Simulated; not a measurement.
# Bi2K6, PBE: a self-consistent calculation at fixed positions

Program: an electronic-structure code (development build), plane waves with its own PAW datasets. The cell is a slab in vacuum. It was generated, and needn't be a real material.

## Input

Lengths are in Å, energies in eV and positions fractional. Keys for the starting density, mixing and convergence are left out.

```yaml
crystal:
  lattice:
    - [6.015331, 0.0, 0.0]
    - [3.225676, 5.137304, 0.0]
    - [0.0, 0.0, 19.808867]
  atoms:
    - { symbol: Bi, position: [0.341695, 0.274053, 0.132548] }
    - { symbol: Bi, position: [0.701786, 0.551925, 0.39587] }
    - { symbol: K, position: [0.988976, 0.960588, 0.119613] }
    - { symbol: K, position: [0.997816, 0.91288, 0.395716] }
    - { symbol: K, position: [0.381802, 0.268279, 0.306814] }
    - { symbol: K, position: [0.621192, 0.685771, 0.041216] }
    - { symbol: K, position: [0.353832, 0.226218, 0.48113] }
    - { symbol: K, position: [0.69816, 0.592607, 0.218628] }
kpoints:
  mp_grid: { grid: [4, 4, 1], shift: [0.0, 0.5, 0.0] }
magnetization:
  spin_polarized: false
scf:
  occupations: { method: fermi_dirac }
  lower_state_search: "off"
hamiltonian:
  pseudopotentials: { kind: paw }
  xc: pbe
basis:
  ecutwfc: 420
```

## Result

- Free energy: -34021.8813 eV per cell, -4252.7352 eV per atom (its zero depends on the PAW datasets)
- Energy extrapolated to zero smearing: -34021.8707 eV per cell
- Valence electrons: 84
- k-points at the start of the run: 8
- Spin: not polarised

Electrons near each atom are the smooth valence density's integral over a sphere (radii in Å: Bi 1.40, K 1.40). The spheres may overlap, only waves up to 11 Å⁻¹ are summed, and the values aren't ionic charges.

| Atom | Electrons |
|---|---|
| Bi 1 | 12.91 |
| Bi 2 | 12.91 |
| K 3 | 7.87 |
| K 4 | 7.87 |
| K 5 | 7.85 |
| K 6 | 7.82 |
| K 7 | 7.82 |
| K 8 | 7.84 |

Long-wave Fourier components of the smooth valence density, as the integral over the cell of the density times exp(-iG·r), in electrons:

| h k l | d, Å | Re | Im |
|---|---|---|---|
| 0 0 1 | 19.809 | -3.95 | -51.7 |
| 0 0 2 | 9.904 | 6.43 | -0.61 |
| 0 0 3 | 6.603 | -6.76 | -31.4 |
| 1 1 0 | 5.286 | -11.4 | -2.50 |
| 0 1 0 | 5.137 | -8.96 | -6.37 |
| 1 1 1 | 5.107 | -1.21 | 6.43 |
| 1 1 -1 | 5.107 | -0.63 | -4.90 |
| 1 0 0 | 5.094 | -12.9 | 3.14 |
| 0 1 1 | 4.973 | -1.45 | 10.4 |
| 0 1 -1 | 4.973 | 8.40 | -3.60 |
| 0 0 4 | 4.952 | -19.2 | 5.93 |
| 1 0 1 | 4.934 | 1.20 | 4.21 |
| 1 0 -1 | 4.934 | -3.80 | -9.30 |
| 1 1 2 | 4.664 | 6.70 | 2.19 |

This state isn't known to be the ground state.
